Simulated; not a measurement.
# Be2Pd2, PBEsol: a self-consistent calculation at fixed positions

Program: an electronic-structure code (development build), plane waves with its own PAW datasets. The cell is a crystal's, with a point defect. It was generated, and needn't be a real material.

## Input

Lengths are in Å, energies in eV and positions fractional. Keys for the starting density, mixing and convergence are left out.

```yaml
crystal:
  lattice:
    - [2.913654, 0.165776, -2.785661]
    - [0.075359, 2.737602, -0.090417]
    - [2.771404, -0.015059, 2.643411]
  atoms:
    - { symbol: Be, position: [0.993799, 0.00687, 0.015252] }
    - { symbol: Pd, position: [0.507103, 0.021842, 0.504595] }
    - { symbol: Pd, position: [0.004109, 0.506537, 0.48292] }
    - { symbol: Be, position: [0.513356, 0.508715, 0.994409] }
kpoints:
  mp_grid: { grid: [5, 7, 5], shift: [0.0, 0.0, 0.5] }
magnetization:
  spin_polarized: false
scf:
  occupations: { method: fermi_dirac }
  lower_state_search: "off"
hamiltonian:
  pseudopotentials: { kind: paw }
  xc: pbesol
basis:
  ecutwfc: 420
```

## Result

- Free energy: -13993.8113 eV per cell, -3498.4528 eV per atom (its zero depends on the PAW datasets)
- Energy extrapolated to zero smearing: -13993.7811 eV per cell
- Valence electrons: 40
- k-points at the start of the run: 88
- Spin: not polarised

Electrons near each atom are the smooth valence density's integral over a sphere (radii in Å: Be 1.31, Pd 1.40). The spheres may overlap, only waves up to 11 Å⁻¹ are summed, and the values aren't ionic charges.

| Atom | Electrons |
|---|---|
| Be 1 | 2.24 |
| Pd 2 | 18.04 |
| Pd 3 | 18.05 |
| Be 4 | 2.20 |

Long-wave Fourier components of the smooth valence density, as its integral over the cell times exp(-iG·r), in electrons:

| h k l | d, Å | Re | Im |
|---|---|---|---|
| 1 0 0 | 4.016 | 0.01 | 0.39 |
| 0 0 1 | 3.826 | -25.3 | -1.14 |
| 1 0 1 | 2.837 | 0.01 | -1.76 |
| 0 1 0 | 2.730 | -0.09 | -1.03 |
| 1 0 -1 | 2.708 | 0.09 | 1.40 |
| 1 1 0 | 2.352 | -17.7 | 2.25 |
| 0 1 -1 | 2.234 | -0.04 | -0.32 |
| 0 1 1 | 2.211 | 0.10 | 1.94 |
| 1 -1 0 | 2.175 | -16.3 | -0.89 |
| 1 1 1 | 2.020 | 14.8 | -1.27 |
| 2 0 0 | 2.008 | 14.9 | -1.05 |
| 1 1 -1 | 1.988 | 14.4 | -2.37 |
| 1 -1 1 | 1.919 | 13.7 | 1.28 |
| 0 0 2 | 1.913 | 13.4 | 1.05 |

This state isn't known to be the ground state.
